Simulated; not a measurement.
# S2GdK, PBE: a self-consistent calculation at fixed positions

Program: an electronic-structure code (development build), plane waves with its own PAW datasets. The cell is strained, with displaced atoms. It was generated, and needn't be a real material.

## Input

Lengths are in Å, energies in eV and positions fractional. Keys for the starting density, mixing and convergence are left out.

```yaml
crystal:
  lattice:
    - [2.029083, 3.552661, 0.001886]
    - [-2.030067, 3.553229, 0.008845]
    - [-0.01215, -2.357521, 7.280522]
  atoms:
    - { symbol: S, position: [0.203931, 0.258408, 0.68038] }
    - { symbol: S, position: [0.706246, 0.794042, 0.28115] }
    - { symbol: Gd, position: [0.530093, 0.4996, 0.517933] }
    - { symbol: K, position: [0.982978, 0.017112, 0.993556] }
kpoints:
  mp_grid: { grid: [5, 5, 3], shift: [0.0, 0.5, 0.0] }
magnetization:
  spin_polarized: false
scf:
  occupations: { method: fermi_dirac }
  lower_state_search: "off"
hamiltonian:
  pseudopotentials: { kind: paw }
  xc: pbe
basis:
  ecutwfc: 420
```

## Result

- Free energy: -12673.8111 eV per cell, -3168.4528 eV per atom (its zero depends on the PAW datasets)
- Energy extrapolated to zero smearing: -12673.4006 eV per cell
- Valence electrons: 39
- k-points at the start of the run: 38
- Spin: not polarised

Electrons near each atom are the smooth valence density's integral over a sphere (radii in Å: S 1.32, Gd 1.40, K 1.40). The spheres may overlap, only waves up to 11 Å⁻¹ are summed, and the values aren't ionic charges.

| Atom | Electrons |
|---|---|
| S 1 | 5.47 |
| S 2 | 5.29 |
| Gd 3 | 15.88 |
| K 4 | 7.86 |

Long-wave Fourier components of the smooth valence density, as its integral over the cell times exp(-iG·r), in electrons:

| h k l | d, Å | Re | Im |
|---|---|---|---|
| 0 0 1 | 7.284 | -11.4 | 1.65 |
| 0 0 2 | 3.642 | 12.1 | -3.64 |
| 1 1 -1 | 3.505 | -4.68 | 0.66 |
| 0 1 0 | 3.482 | -5.32 | -0.80 |
| 1 0 0 | 3.478 | -5.77 | 2.83 |
| 1 1 0 | 3.382 | 10.5 | -2.91 |
| 1 0 -1 | 3.356 | 10.9 | -1.52 |
| 0 1 -1 | 3.350 | 10.9 | 2.28 |
| 1 1 -2 | 2.974 | 20.0 | -0.59 |
| 0 1 1 | 2.968 | 20.2 | -1.69 |
| 1 0 1 | 2.959 | 19.4 | -0.37 |
| 1 1 1 | 2.761 | -2.78 | 3.54 |
| 1 0 -2 | 2.745 | -2.45 | -0.09 |
| 0 1 -2 | 2.738 | -2.84 | -3.97 |

This state isn't known to be the ground state.
